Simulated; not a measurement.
# Pb4Se2O10, PBE: a self-consistent calculation at fixed positions

Program: an electronic-structure code (development build), plane waves with its own PAW datasets. The cell is a known structure type with other elements put in, then strained and with its atoms displaced. It was generated, and needn't be a real material.

## Input

Lengths are in Å, energies in eV and positions fractional. Keys for the starting density, mixing and convergence are left out.

```yaml
crystal:
  lattice:
    - [-0.004255, 5.601548, -0.005366]
    - [3.560023, -2.808601, 5.325461]
    - [3.751516, 2.802991, -5.291087]
  atoms:
    - { symbol: Pb, position: [0.334496, 0.690341, 0.994547] }
    - { symbol: Pb, position: [0.671845, 0.794756, 0.480553] }
    - { symbol: Pb, position: [0.650982, 0.331232, 0.030759] }
    - { symbol: Pb, position: [0.309449, 0.154521, 0.501675] }
    - { symbol: Se, position: [0.986625, 0.965868, 0.9445] }
    - { symbol: Se, position: [0.987179, 0.511482, 0.47098] }
    - { symbol: O, position: [0.259861, 0.993038, 0.054083] }
    - { symbol: O, position: [0.398724, 0.530026, 0.383885] }
    - { symbol: O, position: [0.719829, 0.952823, 0.904585] }
    - { symbol: O, position: [0.693274, 0.569976, 0.680337] }
    - { symbol: O, position: [0.723772, 0.82146, 0.119781] }
    - { symbol: O, position: [0.05596, 0.739962, 0.39627] }
    - { symbol: O, position: [0.24852, 0.177501, 0.86338] }
    - { symbol: O, position: [0.951119, 0.284118, 0.620972] }
    - { symbol: O, position: [0.107112, 0.779904, 0.782463] }
    - { symbol: O, position: [0.891046, 0.282481, 0.209487] }
kpoints:
  mp_grid: { grid: [4, 3, 3], shift: [0.5, 0.5, 0.5] }
magnetization:
  spin_polarized: false
scf:
  occupations: { method: fermi_dirac }
  lower_state_search: "off"
hamiltonian:
  pseudopotentials: { kind: paw }
  xc: pbe
basis:
  ecutwfc: 420
```

## Result

- Free energy: -64218.4919 eV per cell, -4013.6557 eV per atom (its zero depends on the PAW datasets)
- Energy extrapolated to zero smearing: -64218.4270 eV per cell
- Valence electrons: 148
- k-points at the start of the run: 18
- Spin: not polarised

Electrons near each atom are the smooth valence density's integral over a sphere (radii in Å: Pb 1.40, Se 1.40, O 0.95). The spheres may overlap, only waves up to 11 Å⁻¹ are summed, and the values aren't ionic charges.

| Atom | Electrons |
|---|---|
| Pb 1 | 12.03 |
| Pb 2 | 12.31 |
| Pb 3 | 11.88 |
| Pb 4 | 11.90 |
| Se 5 | 19.05 |
| Se 6 | 16.08 |
| O 7 | 5.71 |
| O 8 | 5.73 |
| O 9 | 5.96 |
| O 10 | 5.71 |
| O 11 | 5.70 |
| O 12 | 5.78 |
| O 13 | 5.73 |
| O 14 | 5.51 |
| O 15 | 6.14 |
| O 16 | 5.61 |

Long-wave Fourier components of the smooth valence density, as the integral over the cell of the density times exp(-iG·r), in electrons:

| h k l | d, Å | Re | Im |
|---|---|---|---|
| 0 0 1 | 6.059 | 4.41 | 2.77 |
| 0 1 0 | 5.982 | 3.21 | 11.6 |
| 0 1 -1 | 5.306 | 27.4 | -8.71 |
| 1 -1 1 | 4.958 | 10.9 | 9.66 |
| 1 0 0 | 4.950 | 16.2 | 2.68 |
| 1 -1 0 | 4.450 | 7.48 | -6.66 |
| 1 0 1 | 4.443 | -3.11 | 5.65 |
| 0 1 1 | 3.655 | 25.1 | 8.74 |
| 1 -1 2 | 3.423 | 1.99 | 5.74 |
| 1 0 -1 | 3.421 | -8.53 | -4.74 |
| 1 -2 1 | 3.398 | 1.69 | -1.40 |
| 1 1 0 | 3.390 | -0.03 | -5.93 |
| 0 1 -2 | 3.201 | 17.0 | -0.66 |
| 0 2 -1 | 3.167 | -2.41 | 12.8 |

This state isn't known to be the ground state.
